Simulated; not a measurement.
# NdLaCo2O3Se2, a composed functional: a self-consistent calculation at fixed positions

Program: an electronic-structure code (development build), plane waves with its own PAW datasets. The cell is a crystal's, with a point defect. It was generated, and needn't be a real material.

## Input

Lengths are in Å, energies in eV and positions fractional. Keys for the starting density, mixing and convergence are left out.

```yaml
crystal:
  lattice:
    - [-0.003138, 4.008281, -0.002658]
    - [4.007725, -0.003138, -0.002613]
    - [2.008209, 2.008588, -9.084717]
  atoms:
    - { symbol: Nd, position: [0.704124, 0.673826, 0.624927] }
    - { symbol: La, position: [0.310109, 0.308855, 0.36968] }
    - { symbol: Co, position: [0.991155, 0.527133, 0.991517] }
    - { symbol: Co, position: [0.508066, 0.987162, 0.003975] }
    - { symbol: O, position: [0.260795, 0.74846, 0.503343] }
    - { symbol: O, position: [0.721991, 0.263591, 0.503315] }
    - { symbol: O, position: [0.480611, 0.510619, 0.001282] }
    - { symbol: Se, position: [0.08652, 0.124147, 0.81508] }
    - { symbol: Se, position: [0.896921, 0.885113, 0.197618] }
kpoints:
  mp_grid: { grid: [5, 5, 2], shift: [0.5, 0.5, 0.0] }
magnetization:
  spin_polarized: false
scf:
  occupations: { method: fermi_dirac }
  lower_state_search: "off"
hamiltonian:
  pseudopotentials: { kind: paw }
  xc: { exchange: { b88: 0.36, rpw86: 0.64 }, correlation: pbesol }
basis:
  ecutwfc: 420
```

## Result

- Free energy: -36724.8543 eV per cell, -4080.5394 eV per atom (its zero depends on the PAW datasets)
- Energy extrapolated to zero smearing: -36724.4636 eV per cell
- Valence electrons: 109
- k-points at the start of the run: 26
- Spin: not polarised

Electrons near each atom are the smooth valence density's integral over a sphere (radii in Å: Nd 1.40, La 1.40, Co 1.39, O 0.95, Se 1.40). The spheres may overlap, only waves up to 11 Å⁻¹ are summed, and the values aren't ionic charges.

| Atom | Electrons |
|---|---|
| Nd 1 | 11.64 |
| La 2 | 8.33 |
| Co 3 | 16.64 |
| Co 4 | 16.66 |
| O 5 | 5.76 |
| O 6 | 5.76 |
| O 7 | 5.66 |
| Se 8 | 15.09 |
| Se 9 | 15.11 |

Long-wave Fourier components of the smooth valence density, as its integral over the cell times exp(-iG·r), in electrons:

| h k l | d, Å | Re | Im |
|---|---|---|---|
| 0 0 1 | 9.082 | 22.3 | 2.10 |
| 0 0 2 | 4.541 | 25.2 | -1.03 |
| 1 0 1 | 3.915 | 10.3 | 0.01 |
| 0 1 1 | 3.915 | 13.0 | -1.75 |
| 1 0 0 | 3.913 | 9.97 | 4.76 |
| 0 1 0 | 3.913 | 6.95 | 5.55 |
| 1 0 2 | 3.344 | 0.19 | 3.73 |
| 0 1 2 | 3.344 | 4.10 | 3.86 |
| 1 0 -1 | 3.340 | 2.24 | -2.42 |
| 0 1 -1 | 3.340 | -1.19 | 4.07 |
| 0 0 3 | 3.027 | 8.67 | 6.03 |
| 1 -1 0 | 2.836 | 1.84 | -0.63 |
| 1 1 1 | 2.832 | 1.55 | 0.76 |
| 1 -1 1 | 2.707 | -12.0 | 2.37 |

This state isn't known to be the ground state.
